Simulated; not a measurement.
# MgCl2O2H4, a composed functional: a self-consistent calculation at fixed positions

Program: an electronic-structure code (development build), plane waves with its own PAW datasets. The cell is strained, with displaced atoms. It was generated, and needn't be a real material.

## Input

Lengths are in Å, energies in eV and positions fractional. Keys for the starting density, mixing and convergence are left out.

```yaml
crystal:
  lattice:
    - [3.719117, 4.160954, 0.002196]
    - [3.804239, -4.234518, -0.13047]
    - [0.641184, -0.061583, -3.556659]
  atoms:
    - { symbol: Mg, position: [0.003308, 0.996804, 0.991047] }
    - { symbol: Cl, position: [0.249152, 0.246988, 0.419572] }
    - { symbol: Cl, position: [0.754895, 0.753541, 0.574369] }
    - { symbol: O, position: [0.241525, 0.766528, 0.992153] }
    - { symbol: O, position: [0.767247, 0.23407, 0.002622] }
    - { symbol: H, position: [0.389095, 0.765389, 0.859422] }
    - { symbol: H, position: [0.225691, 0.612044, 0.151597] }
    - { symbol: H, position: [0.613016, 0.224564, 0.151008] }
    - { symbol: H, position: [0.769916, 0.393692, 0.850567] }
kpoints:
  mp_grid: { grid: [3, 3, 5], shift: [0.0, 0.0, 0.0] }
magnetization:
  spin_polarized: false
scf:
  occupations: { method: fermi_dirac, width: 0.0893 }
  lower_state_search: "off"
hamiltonian:
  pseudopotentials: { kind: paw }
  xc:
    exchange: { pbe: { weight: 1.0, kappa: 0.948, mu: 0.1671 } }
    correlation: pbe
basis:
  ecutwfc: 420
```

## Result

- Free energy: -5251.4710 eV per cell, -583.4968 eV per atom (its zero depends on the PAW datasets)
- Energy extrapolated to zero smearing: -5251.4710 eV per cell
- Valence electrons: 40
- k-points at the start of the run: 23
- Spin: not polarised

Electrons near each atom are the smooth valence density's integral over a sphere (radii in Å: Mg 1.40, Cl 1.28, O 0.95, H 0.66). The spheres may overlap, only waves up to 11 Å⁻¹ are summed, and the values aren't ionic charges.

| Atom | Electrons |
|---|---|
| Mg 1 | 9.32 |
| Cl 2 | 6.26 |
| Cl 3 | 6.27 |
| O 4 | 6.11 |
| O 5 | 6.04 |
| H 6 | 1.21 |
| H 7 | 1.06 |
| H 8 | 1.08 |
| H 9 | 1.00 |

Long-wave Fourier components of the smooth valence density, as its integral over the cell times exp(-iG·r), in electrons:

| h k l | d, Å | Re | Im |
|---|---|---|---|
| 0 1 0 | 5.580 | 9.04 | 0.18 |
| 1 0 0 | 5.505 | 8.78 | -0.20 |
| 1 -1 0 | 4.196 | 5.64 | -0.17 |
| 1 1 0 | 3.690 | 9.95 | -0.16 |
| 0 0 1 | 3.544 | 11.1 | 0.42 |
| 0 1 1 | 3.247 | 3.41 | 0.51 |
| 1 0 1 | 3.164 | 3.89 | 0.21 |
| 1 1 1 | 2.846 | 23.0 | 0.28 |
| 1 0 -1 | 2.825 | 10.1 | -0.67 |
| 0 2 0 | 2.790 | -8.72 | 0.27 |
| 0 1 -1 | 2.788 | 10.7 | -0.26 |
| 2 0 0 | 2.752 | -8.59 | 0.32 |
| 1 -1 -1 | 2.750 | -7.99 | -0.18 |
| 1 -1 1 | 2.667 | -7.41 | 0.21 |

This state isn't known to be the ground state.
